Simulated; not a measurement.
# GaRbI3, r2SCAN: a self-consistent calculation at fixed positions

Program: an electronic-structure code (development build), plane waves with its own PAW datasets. The cell is a known structure type with other elements put in, then strained and with its atoms displaced. It was generated, and needn't be a real material.

## Input

Lengths are in Å, energies in eV and positions fractional. Keys for the starting density, mixing and convergence are left out.

```yaml
crystal:
  lattice:
    - [6.151067, 0.013087, 0.025208]
    - [0.013087, 6.167363, -0.000244]
    - [0.025208, -0.000244, 6.15056]
  atoms:
    - { symbol: Ga, position: [0.988392, 0.995504, 0.99558] }
    - { symbol: Rb, position: [0.512321, 0.539275, 0.509757] }
    - { symbol: I, position: [0.539585, 0.033564, 0.963295] }
    - { symbol: I, position: [0.025438, 0.49036, 0.000566] }
    - { symbol: I, position: [0.025783, 0.990955, 0.486727] }
kpoints:
  mp_grid: { grid: [3, 3, 3], shift: [0.0, 0.5, 0.0] }
magnetization:
  spin_polarized: false
scf:
  occupations: { method: fermi_dirac }
  lower_state_search: "off"
hamiltonian:
  pseudopotentials: { kind: paw }
  xc: r2scan
basis:
  ecutwfc: 500
```

## Result

- Free energy: -29656.6798 eV per cell, -5931.3360 eV per atom (its zero depends on the PAW datasets)
- Energy extrapolated to zero smearing: -29656.6543 eV per cell
- Valence electrons: 73
- k-points at the start of the run: 14
- Spin: not polarised

Electrons near each atom are the smooth valence density's integral over a sphere (radii in Å: Ga 1.40, Rb 1.40, I 1.40). The spheres may overlap, only waves up to 11 Å⁻¹ are summed, and the values aren't ionic charges.

| Atom | Electrons |
|---|---|
| Ga 1 | 11.54 |
| Rb 2 | 7.41 |
| I 3 | 15.08 |
| I 4 | 15.05 |
| I 5 | 15.07 |

Long-wave Fourier components of the smooth valence density, as its integral over the cell times exp(-iG·r), in electrons:

| h k l | d, Å | Re | Im |
|---|---|---|---|
| 0 1 0 | 6.167 | 19.2 | -1.10 |
| 1 0 0 | 6.151 | 19.4 | 0.28 |
| 0 0 1 | 6.150 | 18.9 | 2.86 |
| 1 0 1 | 4.367 | 3.03 | -0.61 |
| 1 1 0 | 4.364 | 4.31 | 4.92 |
| 0 1 -1 | 4.355 | 1.99 | -7.11 |
| 0 1 1 | 4.355 | 3.15 | -3.52 |
| 1 -1 0 | 4.346 | 3.21 | 1.99 |
| 1 0 -1 | 4.331 | 4.98 | 7.54 |
| 1 1 1 | 3.569 | -29.3 | 7.22 |
| 1 -1 1 | 3.559 | -29.3 | 2.09 |
| 1 1 -1 | 3.550 | -26.8 | 12.6 |
| 1 -1 -1 | 3.539 | -28.4 | 7.99 |
| 0 2 0 | 3.084 | 42.9 | -3.31 |

This state isn't known to be the ground state.
